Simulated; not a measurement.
# Pd4Te8, PBE: a self-consistent calculation at fixed positions

Program: an electronic-structure code (development build), plane waves with its own PAW datasets. The cell is a slab in vacuum. It was generated, and needn't be a real material.

## Input

Lengths are in Å, energies in eV and positions fractional. Keys for the starting density, mixing and convergence are left out.

```yaml
crystal:
  lattice:
    - [5.100357, 0.0, 0.0]
    - [0.118204, -4.029015, 0.0]
    - [0.0, 0.0, 27.39970719]
  atoms:
    - { symbol: Pd, position: [0.98194, 0.267729, 0.31898269] }
    - { symbol: Pd, position: [0.026395, 0.762577, 0.44240984] }
    - { symbol: Pd, position: [0.032256, 0.334723, 0.56916583] }
    - { symbol: Pd, position: [0.002802, 0.818932, 0.68228531] }
    - { symbol: Te, position: [0.266187, 0.776251, 0.35577669] }
    - { symbol: Te, position: [0.245725, 0.314044, 0.48361148] }
    - { symbol: Te, position: [0.293925, 0.850334, 0.59756075] }
    - { symbol: Te, position: [0.242023, 0.475806, 0.7257704] }
    - { symbol: Te, position: [0.76819, 0.769571, 0.2742296] }
    - { symbol: Te, position: [0.780689, 0.320933, 0.40015756] }
    - { symbol: Te, position: [0.737161, 0.827521, 0.52069409] }
    - { symbol: Te, position: [0.760487, 0.345913, 0.63772581] }
kpoints:
  mp_grid: { grid: [4, 5, 1], shift: [0.5, 0.0, 0.0] }
magnetization:
  spin_polarized: false
scf:
  occupations: { method: fermi_dirac }
hamiltonian:
  pseudopotentials: { kind: paw }
  xc: pbe
basis:
  ecutwfc: 420
efield:
  axis: 3
  dipole_correction: true
```

## Result

- Free energy: -83729.7120 eV per cell, -6977.4760 eV per atom (its zero depends on the PAW datasets)
- Energy extrapolated to zero smearing: -83729.6025 eV per cell
- Valence electrons: 200
- k-points at the start of the run: 10
- Spin: not polarised

Electrons near each atom are the smooth valence density's integral over a sphere (radii in Å: Pd 1.40, Te 1.40). The spheres may overlap, only waves up to 11 Å⁻¹ are summed, and the values aren't ionic charges.

| Atom | Electrons |
|---|---|
| Pd 1 | 17.55 |
| Pd 2 | 17.74 |
| Pd 3 | 17.81 |
| Pd 4 | 17.68 |
| Te 5 | 14.08 |
| Te 6 | 14.26 |
| Te 7 | 14.18 |
| Te 8 | 14.30 |
| Te 9 | 14.07 |
| Te 10 | 14.21 |
| Te 11 | 14.09 |
| Te 12 | 14.29 |

Long-wave Fourier components of the smooth valence density, as its integral over the cell times exp(-iG·r), in electrons:

| h k l | d, Å | Re | Im |
|---|---|---|---|
| 0 0 1 | 27.400 | -130 | 1.09 |
| 0 0 2 | 13.700 | 5.95 | -2.53 |
| 0 0 3 | 9.133 | 40.3 | 3.90 |
| 0 0 4 | 6.850 | -5.30 | -3.91 |
| 0 0 5 | 5.480 | -20.3 | 1.38 |
| 1 0 0 | 5.098 | 60.4 | -3.92 |
| 1 0 1 | 5.012 | -19.4 | 2.42 |
| 1 0 -1 | 5.012 | -57.8 | 5.71 |
| 1 0 2 | 4.778 | -4.33 | -1.45 |
| 1 0 -2 | 4.778 | 0.64 | -6.81 |
| 0 0 6 | 4.567 | 0.91 | 3.37 |
| 1 0 3 | 4.452 | -0.27 | -0.07 |
| 1 0 -3 | 4.452 | 36.8 | 7.05 |
| 1 0 4 | 4.090 | -0.44 | 2.57 |

This state isn't known to be the ground state.
